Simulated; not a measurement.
# Se4GeCdCu2, BLYP: a self-consistent calculation at fixed positions

Program: an electronic-structure code (development build), plane waves with its own PAW datasets. The cell is a known structure type with other elements put in, at an estimated volume. It was generated, and needn't be a real material.

## Input

Lengths are in Å, energies in eV and positions fractional. Keys for the starting density, mixing and convergence are left out.

```yaml
crystal:
  lattice:
    - [0.0, 5.674615, 0.0]
    - [5.674615, 0.0, 0.0]
    - [2.837307, 2.837307, -5.546458]
  atoms:
    - { symbol: Se, position: [0.39975, 0.39975, 0.7247] }
    - { symbol: Se, position: [0.60025, 0.12445, 0.2753] }
    - { symbol: Se, position: [0.87555, 0.87555, 0.7247] }
    - { symbol: Se, position: [0.12445, 0.60025, 0.2753] }
    - { symbol: Ge, position: [0.5, 0.5, 0.0] }
    - { symbol: Cd, position: [0.0, 0.0, 0.0] }
    - { symbol: Cu, position: [0.75, 0.25, 0.5] }
    - { symbol: Cu, position: [0.25, 0.75, 0.5] }
kpoints:
  mp_grid: { grid: [4, 4, 3], shift: [0.0, 0.0, 0.0] }
magnetization:
  spin_polarized: false
scf:
  occupations: { method: fermi_dirac }
  lower_state_search: "off"
hamiltonian:
  pseudopotentials: { kind: paw }
  xc: blyp
basis:
  ecutwfc: 420
```

## Result

- Free energy: -47766.8390 eV per cell, -5970.8549 eV per atom (its zero depends on the PAW datasets)
- Energy extrapolated to zero smearing: -47766.8272 eV per cell
- Valence electrons: 136
- k-points at the start of the run: 17
- Spin: not polarised

Electrons near each atom are the smooth valence density's integral over a sphere (radii in Å: Se 1.40, Ge 1.40, Cd 1.40, Cu 1.40). The spheres may overlap, only waves up to 11 Å⁻¹ are summed, and the values aren't ionic charges.

| Atom | Electrons |
|---|---|
| Se 1 | 15.18 |
| Se 2 | 15.18 |
| Se 3 | 15.18 |
| Se 4 | 15.18 |
| Ge 5 | 12.92 |
| Cd 6 | 18.78 |
| Cu 7 | 18.70 |
| Cu 8 | 18.70 |

Long-wave Fourier components of the smooth valence density, as its integral over the cell times exp(-iG·r), in electrons:

| h k l | d, Å | Re | Im |
|---|---|---|---|
| 0 0 1 | 5.546 | -14.1 | 0.00 |
| 0 1 0 | 5.052 | 2.46 | 0.00 |
| 0 1 1 | 5.052 | 2.46 | 0.00 |
| 1 0 0 | 5.052 | 2.46 | 0.00 |
| 1 0 1 | 5.052 | 2.46 | 0.00 |
| 1 1 1 | 4.013 | -5.50 | 0.00 |
| 1 -1 0 | 4.013 | -5.50 | 0.00 |
| 1 1 0 | 3.251 | 54.3 | 45.0 |
| 1 1 2 | 3.251 | 54.3 | -45.0 |
| 1 -1 1 | 3.251 | 54.3 | 45.0 |
| 1 -1 -1 | 3.251 | 54.3 | -45.0 |
| 0 1 2 | 3.098 | 6.92 | 0.00 |
| 0 1 -1 | 3.098 | 6.92 | 0.00 |
| 1 0 2 | 3.098 | 6.92 | 0.00 |

This state isn't known to be the ground state.
